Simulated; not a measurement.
# OCs2Cl4Pd2, r2SCAN: a self-consistent calculation at fixed positions

Program: an electronic-structure code (development build), plane waves with its own PAW datasets. The cell is a known structure type with other elements put in, then strained and with its atoms displaced. It was generated, and needn't be a real material.

## Input

Lengths are in Å, energies in eV and positions fractional. Keys for the starting density, mixing and convergence are left out.

```yaml
crystal:
  lattice:
    - [5.837442, 3.826894, 0.014212]
    - [5.83539, -3.823751, 0.021414]
    - [0.758383, 0.005521, -5.570522]
  atoms:
    - { symbol: O, position: [0.487533, 0.496502, 0.994525] }
    - { symbol: Cs, position: [0.847099, 0.8299, 0.283788] }
    - { symbol: Cs, position: [0.156574, 0.145994, 0.68967] }
    - { symbol: Cl, position: [0.650402, 0.149083, 0.762615] }
    - { symbol: Cl, position: [0.846416, 0.337769, 0.201577] }
    - { symbol: Cl, position: [0.344573, 0.856868, 0.220005] }
    - { symbol: Cl, position: [0.149615, 0.657752, 0.772863] }
    - { symbol: Pd, position: [0.382422, 0.38023, 0.219969] }
    - { symbol: Pd, position: [0.623418, 0.621752, 0.775863] }
kpoints:
  mp_grid: { grid: [3, 3, 3], shift: [0.0, 0.5, 0.0] }
magnetization:
  spin_polarized: false
scf:
  occupations: { method: gaussian, width: 0.026 }
  lower_state_search: "off"
hamiltonian:
  pseudopotentials: { kind: paw }
  xc: r2scan
basis:
  ecutwfc: 500
```

## Result

- Free energy: -30247.7764 eV per cell, -3360.8640 eV per atom (its zero depends on the PAW datasets)
- Energy extrapolated to zero smearing: -30247.7729 eV per cell
- Valence electrons: 88
- k-points at the start of the run: 14
- Spin: not polarised

Electrons near each atom are the smooth valence density's integral over a sphere (radii in Å: O 0.95, Cs 1.40, Cl 1.28, Pd 1.40). The spheres may overlap, only waves up to 11 Å⁻¹ are summed, and the values aren't ionic charges.

| Atom | Electrons |
|---|---|
| O 1 | 5.77 |
| Cs 2 | 6.69 |
| Cs 3 | 6.69 |
| Cl 4 | 6.15 |
| Cl 5 | 6.16 |
| Cl 6 | 6.16 |
| Cl 7 | 6.16 |
| Pd 8 | 17.50 |
| Pd 9 | 17.15 |

Long-wave Fourier components of the smooth valence density, as its integral over the cell times exp(-iG·r), in electrons:

| h k l | d, Å | Re | Im |
|---|---|---|---|
| 1 0 0 | 6.383 | -21.2 | -0.09 |
| 0 1 0 | 6.381 | -20.6 | 0.38 |
| 1 1 0 | 5.785 | 10.5 | 0.25 |
| 0 0 1 | 5.573 | 11.5 | 0.29 |
| 1 0 1 | 4.362 | -21.3 | 0.21 |
| 0 1 1 | 4.354 | -22.3 | -0.03 |
| 1 1 1 | 4.308 | 25.5 | 0.44 |
| 0 1 -1 | 4.057 | 1.02 | -0.09 |
| 1 0 -1 | 4.051 | 1.83 | 0.34 |
| 1 -1 0 | 3.825 | 21.9 | -1.13 |
| 1 1 -1 | 3.773 | -9.70 | 0.43 |
| 2 1 0 | 3.445 | 4.43 | -1.68 |
| 1 2 0 | 3.444 | 3.94 | -2.61 |
| 2 0 0 | 3.191 | -1.71 | 0.51 |

This state isn't known to be the ground state.
